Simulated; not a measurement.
# Ba2WRuO5, a composed functional: a self-consistent calculation at fixed positions

Program: an electronic-structure code (development build), plane waves with its own PAW datasets. The cell is a crystal's, with a point defect. It was generated, and needn't be a real material.

## Input

Lengths are in Å, energies in eV and positions fractional. Keys for the starting density, mixing and convergence are left out.

```yaml
crystal:
  lattice:
    - [0.112942, 4.2168, 4.119964]
    - [3.969998, 0.081198, 4.151708]
    - [4.003322, 4.281868, 0.047874]
  atoms:
    - { symbol: Ba, position: [0.249489, 0.220101, 0.277159] }
    - { symbol: Ba, position: [0.823827, 0.665933, 0.7109] }
    - { symbol: W, position: [0.943205, 0.044267, 0.998634] }
    - { symbol: Ru, position: [0.485823, 0.428418, 0.539467] }
    - { symbol: O, position: [0.782657, 0.225531, 0.241018] }
    - { symbol: O, position: [0.241174, 0.741934, 0.259466] }
    - { symbol: O, position: [0.257742, 0.821742, 0.778204] }
    - { symbol: O, position: [0.724032, 0.294331, 0.734351] }
    - { symbol: O, position: [0.287862, 0.208907, 0.756541] }
kpoints:
  mp_grid: { grid: [2, 2, 2], shift: [0, 0, 0] }
magnetization:
  spin_polarized: false
scf:
  occupations: { method: fermi_dirac }
hamiltonian:
  pseudopotentials: { kind: paw }
  xc:
    exchange: pbe
    correlation: pbe
    exx: { coeff: 0.209, omega: 0.1 }
basis:
  ecutwfc: 420
```

## Result

The hybrid ran on the mesh above. Its free energy and density were then corrected to a 4×4×4 mesh, by adding the change that a PBE run showed between the two meshes.

- Free energy: -31007.7168 eV per cell, -3445.3019 eV per atom (its zero depends on the PAW datasets)
- Valence electrons: 80
- k-points at the start of the run: 8
- Spin: not polarised

Electrons near each atom are the smooth valence density's integral over a sphere (radii in Å: Ba 1.40, W 1.40, Ru 1.40, O 0.95). The spheres may overlap, only waves up to 11 Å⁻¹ are summed, and the values aren't ionic charges.

| Atom | Electrons |
|---|---|
| Ba 1 | 7.42 |
| Ba 2 | 7.53 |
| W 3 | 13.49 |
| Ru 4 | 15.93 |
| O 5 | 5.94 |
| O 6 | 5.63 |
| O 7 | 5.78 |
| O 8 | 5.81 |
| O 9 | 5.89 |

Long-wave Fourier components of the smooth valence density, as its integral over the cell times exp(-iG·r), in electrons:

| h k l | d, Å | Re | Im |
|---|---|---|---|
| 1 1 1 | 4.804 | 3.66 | -9.08 |
| 0 0 1 | 4.728 | -3.91 | 8.31 |
| 0 1 0 | 4.678 | -0.63 | -14.2 |
| 1 0 0 | 4.626 | -1.26 | -3.62 |
| 1 0 1 | 4.207 | 15.0 | -0.99 |
| 1 1 0 | 4.111 | 23.8 | 2.57 |
| 0 1 1 | 3.928 | 17.7 | -1.74 |
| 2 1 1 | 2.945 | 16.2 | 2.33 |
| 0 1 -1 | 2.935 | 15.8 | 5.21 |
| 1 1 2 | 2.924 | 10.8 | 4.87 |
| 1 2 1 | 2.868 | 16.6 | 9.37 |
| 1 -1 0 | 2.821 | 6.03 | -6.32 |
| 1 0 -1 | 2.812 | 15.9 | 6.07 |
| 2 1 2 | 2.548 | -1.11 | -3.50 |

This state isn't known to be the ground state.
